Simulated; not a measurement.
# FeGa15N16, PBE +U: a self-consistent calculation at fixed positions

Program: an electronic-structure code (development build), plane waves with its own PAW datasets. The cell is a crystal's, with a point defect. It was generated, and needn't be a real material.

## Input

Lengths are in Å, energies in eV and positions fractional. Keys for the starting density, mixing and convergence are left out.

```yaml
crystal:
  lattice:
    - [-4.49276878, 4.49276878, 4.49276878]
    - [4.49276878, -4.49276878, 4.49276878]
    - [4.49276878, 4.49276878, -4.49276878]
  atoms:
    - { symbol: Fe, position: [0.0, 0.0, 0.0], spin: 4.0 }
    - { symbol: Ga, position: [0.0, 0.25, 0.75] }
    - { symbol: Ga, position: [0.0, 0.5, 0.5] }
    - { symbol: Ga, position: [0.0, 0.75, 0.25] }
    - { symbol: Ga, position: [0.25, 0.0, 0.75] }
    - { symbol: Ga, position: [0.25, 0.25, 0.5] }
    - { symbol: Ga, position: [0.25, 0.5, 0.25] }
    - { symbol: Ga, position: [0.25, 0.75, 0.0] }
    - { symbol: Ga, position: [0.5, 0.0, 0.5] }
    - { symbol: Ga, position: [0.5, 0.25, 0.25] }
    - { symbol: Ga, position: [0.5, 0.5, 0.0] }
    - { symbol: Ga, position: [0.5, 0.75, 0.75] }
    - { symbol: Ga, position: [0.75, 0.0, 0.25] }
    - { symbol: Ga, position: [0.75, 0.25, 0.0] }
    - { symbol: Ga, position: [0.75, 0.5, 0.75] }
    - { symbol: Ga, position: [0.75, 0.75, 0.5] }
    - { symbol: "N", position: [0.25, 0.25, 0.25] }
    - { symbol: "N", position: [0.25, 0.5, 0.0] }
    - { symbol: "N", position: [0.25, 0.75, 0.75] }
    - { symbol: "N", position: [0.25, 0.0, 0.5] }
    - { symbol: "N", position: [0.5, 0.25, 0.0] }
    - { symbol: "N", position: [0.5, 0.5, 0.75] }
    - { symbol: "N", position: [0.5, 0.75, 0.5] }
    - { symbol: "N", position: [0.5, 0.0, 0.25] }
    - { symbol: "N", position: [0.75, 0.25, 0.75] }
    - { symbol: "N", position: [0.75, 0.5, 0.5] }
    - { symbol: "N", position: [0.75, 0.75, 0.25] }
    - { symbol: "N", position: [0.75, 0.0, 0.0] }
    - { symbol: "N", position: [0.0, 0.25, 0.5] }
    - { symbol: "N", position: [0.0, 0.5, 0.25] }
    - { symbol: "N", position: [0.0, 0.75, 0.0] }
    - { symbol: "N", position: [0.0, 0.0, 0.75] }
kpoints:
  mp_grid: { grid: [3, 3, 3], shift: [0.5, 0.5, 0.5] }
magnetization:
  spin_polarized: true
scf:
  occupations: { method: fermi_dirac }
hamiltonian:
  pseudopotentials: { kind: paw }
  xc: pbe
  hubbard:
    projectors: all-electron-ortho-atomic
    sites: [{ species: Fe, l: d, u_eff: 6.12 }]
basis:
  ecutwfc: 420
total_charge: -1
```

## Result

- Free energy: -67367.9636 eV per cell, -2105.2489 eV per atom (its zero depends on the PAW datasets)
- Energy extrapolated to zero smearing: -67367.9636 eV per cell
- Valence electrons: 292
- k-points at the start of the run: 14 (the crystal's symmetry wasn't imposed)
- Spin: collinear

Electrons near each atom are the smooth valence density's integral over a sphere (radii in Å: Fe 1.40, Ga 1.40, N 1.02). The spheres may overlap, only waves up to 11 Å⁻¹ are summed, and the values aren't ionic charges. The spin moments are the program's own, from other spheres that don't overlap.

| Atom | Electrons | Spin moment, μB |
|---|---|---|
| Fe 1 | 16.34 | 3.14 |
| Ga 2 | 13.05 | 0.00 |
| Ga 3 | 13.07 | 0.00 |
| Ga 4 | 13.05 | 0.00 |
| Ga 5 | 13.05 | 0.00 |
| Ga 6 | 13.05 | 0.00 |
| Ga 7 | 13.05 | 0.00 |
| Ga 8 | 13.05 | 0.00 |
| Ga 9 | 13.07 | 0.00 |
| Ga 10 | 13.05 | 0.00 |
| Ga 11 | 13.07 | 0.00 |
| Ga 12 | 13.05 | 0.00 |
| Ga 13 | 13.05 | 0.00 |
| Ga 14 | 13.05 | 0.00 |
| Ga 15 | 13.05 | 0.00 |
| Ga 16 | 13.05 | 0.00 |
| N 17 | 5.03 | 0.02 |
| N 18 | 5.03 | 0.01 |
| N 19 | 5.03 | 0.00 |
| N 20 | 5.03 | 0.00 |
| N 21 | 5.03 | 0.01 |
| N 22 | 5.03 | 0.01 |
| N 23 | 5.03 | 0.00 |
| N 24 | 5.03 | 0.00 |
| N 25 | 5.03 | 0.00 |
| N 26 | 5.03 | 0.00 |
| N 27 | 5.03 | 0.01 |
| N 28 | 5.03 | 0.02 |
| N 29 | 5.03 | 0.00 |
| N 30 | 5.03 | 0.00 |
| N 31 | 5.03 | 0.02 |
| N 32 | 5.03 | 0.02 |

Eigenvalues of the Hubbard occupation matrices (spin up; spin down):

- Fe 1 3d: 0.98 0.98 0.98 0.99 0.99; 0.04 0.10 0.12 0.12 0.98

Long-wave Fourier components of the smooth valence density, as its integral over the cell times exp(-iG·r), in electrons:

| h k l | d, Å | Re | Im |
|---|---|---|---|
| 1 0 -1 | 6.354 | 2.98 | 0.00 |
| 1 -1 0 | 6.354 | 2.96 | 0.00 |
| 0 0 1 | 6.354 | 2.96 | 0.00 |
| 0 1 0 | 6.354 | 2.98 | 0.00 |
| 0 1 -1 | 6.354 | 2.98 | 0.00 |
| 1 0 0 | 6.354 | 2.98 | 0.00 |
| 1 1 -1 | 4.493 | 2.75 | 0.00 |
| 1 -1 1 | 4.493 | 2.71 | 0.00 |
| 1 -1 -1 | 4.493 | 2.71 | 0.00 |
| 1 0 -2 | 3.668 | 2.57 | 0.09 |
| 1 -2 0 | 3.668 | 2.57 | 0.09 |
| 2 -1 -1 | 3.668 | 2.57 | -0.09 |
| 0 1 1 | 3.668 | 2.57 | 0.09 |
| 0 1 -2 | 3.668 | 2.57 | 0.09 |

This state isn't known to be the ground state.
